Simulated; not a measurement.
# Se3, r2SCAN: a self-consistent calculation at fixed positions

Program: an electronic-structure code (development build), plane waves with its own PAW datasets. The cell is a known structure type with other elements put in, at an estimated volume, with no exact symmetry. It was generated, and needn't be a real material.

## Input

Lengths are in Å, energies in eV and positions fractional. Keys for the starting density, mixing and convergence are left out.

```yaml
crystal:
  lattice:
    - [-0.02814009, 4.25875288, 0.00576731]
    - [3.75022061, -2.15450066, -0.00824521]
    - [-0.11009761, -0.00403833, -3.50992359]
  atoms:
    - { symbol: Se, position: [0.352302, 0.66359, 0.351552] }
    - { symbol: Se, position: [0.700067, 0.35389, 0.688229] }
    - { symbol: Se, position: [0.980116, 0.004421, 0.010893] }
kpoints:
  mp_grid: { grid: [5, 5, 5], shift: [0.5, 0.5, 0.0] }
magnetization:
  spin_polarized: false
scf:
  occupations: { method: fermi_dirac }
  lower_state_search: "off"
hamiltonian:
  pseudopotentials: { kind: paw }
  xc: r2scan
basis:
  ecutwfc: 500
```

## Result

- Free energy: -16432.8973 eV per cell, -5477.6324 eV per atom (its zero depends on the PAW datasets)
- Energy extrapolated to zero smearing: -16432.8731 eV per cell
- Valence electrons: 48
- k-points at the start of the run: 63
- Spin: not polarised

Electrons near each atom are the smooth valence density's integral over a sphere (radii in Å: Se 1.40). The spheres may overlap, only waves up to 11 Å⁻¹ are summed, and the values aren't ionic charges.

| Atom | Electrons |
|---|---|
| Se 1 | 14.94 |
| Se 2 | 14.94 |
| Se 3 | 14.96 |

Long-wave Fourier components of the smooth valence density, as its integral over the cell times exp(-iG·r), in electrons:

| h k l | d, Å | Re | Im |
|---|---|---|---|
| 0 1 0 | 3.734 | -1.51 | 0.42 |
| 1 -1 0 | 3.721 | 0.53 | 3.10 |
| 1 0 0 | 3.678 | 1.01 | 3.31 |
| 0 0 1 | 3.510 | 0.28 | 0.64 |
| 0 1 -1 | 2.597 | 1.11 | -0.22 |
| 1 -1 1 | 2.569 | 28.5 | -3.69 |
| 1 0 -1 | 2.561 | 28.8 | 1.09 |
| 1 -1 -1 | 2.537 | -0.88 | 1.93 |
| 0 1 1 | 2.520 | 28.2 | -4.32 |
| 1 0 1 | 2.518 | -0.49 | 3.51 |
| 1 -2 0 | 2.162 | 25.0 | 0.60 |
| 1 1 0 | 2.137 | 24.4 | -2.79 |
| 2 -1 0 | 2.129 | 23.9 | -2.21 |
| 0 2 0 | 1.867 | 1.98 | 0.18 |

This state isn't known to be the ground state.
